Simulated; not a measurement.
# Pb2Tl4Hf2F8, a composed functional: a self-consistent calculation at fixed positions

Program: an electronic-structure code (development build), plane waves with its own PAW datasets. The cell is a known structure type with other elements put in, then strained and with its atoms displaced. It was generated, and needn't be a real material.

## Input

Lengths are in Å, energies in eV and positions fractional. Keys for the starting density, mixing and convergence are left out.

```yaml
crystal:
  lattice:
    - [-0.076261, 7.427263, -0.007221]
    - [7.147946, -3.78541, -0.051188]
    - [2.081927, -0.014946, -5.907889]
  atoms:
    - { symbol: Pb, position: [0.587017, 0.98118, 0.770664] }
    - { symbol: Pb, position: [0.383854, 0.025692, 0.220984] }
    - { symbol: Tl, position: [0.589465, 0.501864, 0.765846] }
    - { symbol: Tl, position: [0.144195, 0.510986, 0.699929] }
    - { symbol: Tl, position: [0.413965, 0.531362, 0.22809] }
    - { symbol: Tl, position: [0.854955, 0.493424, 0.280286] }
    - { symbol: Hf, position: [0.107299, 0.976046, 0.723025] }
    - { symbol: Hf, position: [0.861098, 0.02469, 0.23455] }
    - { symbol: F, position: [0.19225, 0.20152, 0.956632] }
    - { symbol: F, position: [0.039694, 0.828444, 0.44797] }
    - { symbol: F, position: [0.792232, 0.793445, 0.01151] }
    - { symbol: F, position: [0.987855, 0.176431, 0.483835] }
    - { symbol: F, position: [0.432874, 0.199943, 0.578841] }
    - { symbol: F, position: [0.254565, 0.775393, 0.975645] }
    - { symbol: F, position: [0.56528, 0.773613, 0.48925] }
    - { symbol: F, position: [0.751518, 0.235051, 0.009778] }
kpoints:
  mp_grid: { grid: [3, 3, 3], shift: [0.0, 0.5, 0.5] }
magnetization:
  spin_polarized: false
scf:
  occupations: { method: fermi_dirac }
  lower_state_search: "off"
hamiltonian:
  pseudopotentials: { kind: paw }
  xc: { exchange: r2scan, correlation: pbe }
basis:
  ecutwfc: 500
```

## Result

- Free energy: -107605.7281 eV per cell, -6725.3580 eV per atom (its zero depends on the PAW datasets)
- Energy extrapolated to zero smearing: -107605.5283 eV per cell
- Valence electrons: 188
- k-points at the start of the run: 14
- Spin: not polarised

Electrons near each atom are the smooth valence density's integral over a sphere (radii in Å: Pb 1.40, Tl 1.40, Hf 1.40, F 0.96). The spheres may overlap, only waves up to 11 Å⁻¹ are summed, and the values aren't ionic charges.

| Atom | Electrons |
|---|---|
| Pb 1 | 11.89 |
| Pb 2 | 11.89 |
| Tl 3 | 11.21 |
| Tl 4 | 11.18 |
| Tl 5 | 11.21 |
| Tl 6 | 11.17 |
| Hf 7 | 23.59 |
| Hf 8 | 23.57 |
| F 9 | 6.70 |
| F 10 | 6.72 |
| F 11 | 6.70 |
| F 12 | 6.73 |
| F 13 | 6.72 |
| F 14 | 6.71 |
| F 15 | 6.72 |
| F 16 | 6.71 |

Long-wave Fourier components of the smooth valence density, as its integral over the cell times exp(-iG·r), in electrons:

| h k l | d, Å | Re | Im |
|---|---|---|---|
| 0 1 0 | 6.686 | 40.1 | 2.17 |
| 1 -1 0 | 6.548 | 20.5 | 2.13 |
| 1 0 0 | 6.438 | 13.5 | 0.78 |
| 0 0 1 | 5.892 | -0.02 | 1.38 |
| 0 1 1 | 5.428 | -2.31 | -1.26 |
| 1 -1 -1 | 4.788 | -23.6 | 0.11 |
| 1 0 1 | 4.756 | 19.7 | 2.36 |
| 1 -1 1 | 4.060 | 13.6 | 5.61 |
| 1 0 -1 | 4.027 | -30.9 | 7.68 |
| 1 -2 0 | 3.856 | 10.6 | -3.09 |
| 0 1 -1 | 3.823 | 3.46 | -1.34 |
| 1 1 0 | 3.789 | 23.1 | -2.26 |
| 1 -2 -1 | 3.772 | -26.9 | 1.18 |
| 1 1 1 | 3.714 | 10.1 | -0.23 |

This state isn't known to be the ground state.
